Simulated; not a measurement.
# Co4Ru4As4, PBE: a self-consistent calculation at fixed positions

Program: an electronic-structure code (development build), plane waves with its own PAW datasets. The cell is a known structure type with other elements put in, then strained and with its atoms displaced. It was generated, and needn't be a real material.

## Input

Lengths are in Å, energies in eV and positions fractional. Keys for the starting density, mixing and convergence are left out.

```yaml
crystal:
  lattice:
    - [6.16855, 0.1285, -0.063186]
    - [0.081338, 3.844531, -0.012697]
    - [-0.075048, -0.023825, 6.942933]
  atoms:
    - { symbol: Co, position: [0.859904, 0.240146, 0.052418] }
    - { symbol: Co, position: [0.63543, 0.746898, 0.562287] }
    - { symbol: Co, position: [0.356613, 0.248774, 0.444592] }
    - { symbol: Co, position: [0.130885, 0.764679, 0.941498] }
    - { symbol: Ru, position: [0.967234, 0.244506, 0.670468] }
    - { symbol: Ru, position: [0.537866, 0.742756, 0.176766] }
    - { symbol: Ru, position: [0.47242, 0.252436, 0.820691] }
    - { symbol: Ru, position: [0.032418, 0.746327, 0.323019] }
    - { symbol: As, position: [0.246217, 0.251315, 0.111897] }
    - { symbol: As, position: [0.254069, 0.754438, 0.620206] }
    - { symbol: As, position: [0.745233, 0.243226, 0.383094] }
    - { symbol: As, position: [0.74909, 0.759176, 0.889702] }
kpoints:
  mp_grid: { grid: [3, 5, 3], shift: [0.0, 0.5, 0.0] }
magnetization:
  spin_polarized: false
scf:
  occupations: { method: fermi_dirac }
  lower_state_search: "off"
hamiltonian:
  pseudopotentials: { kind: paw }
  xc: pbe
basis:
  ecutwfc: 420
```

## Result

- Free energy: -63444.7435 eV per cell, -5287.0620 eV per atom (its zero depends on the PAW datasets)
- Energy extrapolated to zero smearing: -63444.4475 eV per cell
- Valence electrons: 192
- k-points at the start of the run: 23
- Spin: not polarised

Electrons near each atom are the smooth valence density's integral over a sphere (radii in Å: Co 1.39, Ru 1.40, As 1.40). The spheres may overlap, only waves up to 11 Å⁻¹ are summed, and the values aren't ionic charges.

| Atom | Electrons |
|---|---|
| Co 1 | 17.08 |
| Co 2 | 17.02 |
| Co 3 | 17.00 |
| Co 4 | 17.06 |
| Ru 5 | 15.10 |
| Ru 6 | 15.11 |
| Ru 7 | 15.13 |
| Ru 8 | 15.08 |
| As 9 | 14.53 |
| As 10 | 14.59 |
| As 11 | 14.57 |
| As 12 | 14.66 |

Long-wave Fourier components of the smooth valence density, as its integral over the cell times exp(-iG·r), in electrons:

| h k l | d, Å | Re | Im |
|---|---|---|---|
| 0 0 1 | 6.942 | 0.39 | 1.15 |
| 1 0 0 | 6.163 | 0.11 | 1.02 |
| 1 0 -1 | 4.657 | 13.9 | 2.21 |
| 1 0 1 | 4.562 | 14.6 | 0.80 |
| 0 1 0 | 3.842 | 2.82 | -0.05 |
| 0 0 2 | 3.471 | 20.4 | -0.88 |
| 0 1 -1 | 3.370 | 10.7 | -0.48 |
| 0 1 1 | 3.353 | -7.55 | 1.98 |
| 1 1 0 | 3.323 | 1.69 | 0.30 |
| 1 -1 0 | 3.201 | 2.64 | 0.42 |
| 2 0 0 | 3.082 | -12.3 | -2.27 |
| 1 0 -2 | 3.052 | 9.86 | -0.63 |
| 1 1 -1 | 3.017 | 2.78 | -0.08 |
| 1 0 2 | 2.998 | -6.43 | 1.38 |

This state isn't known to be the ground state.
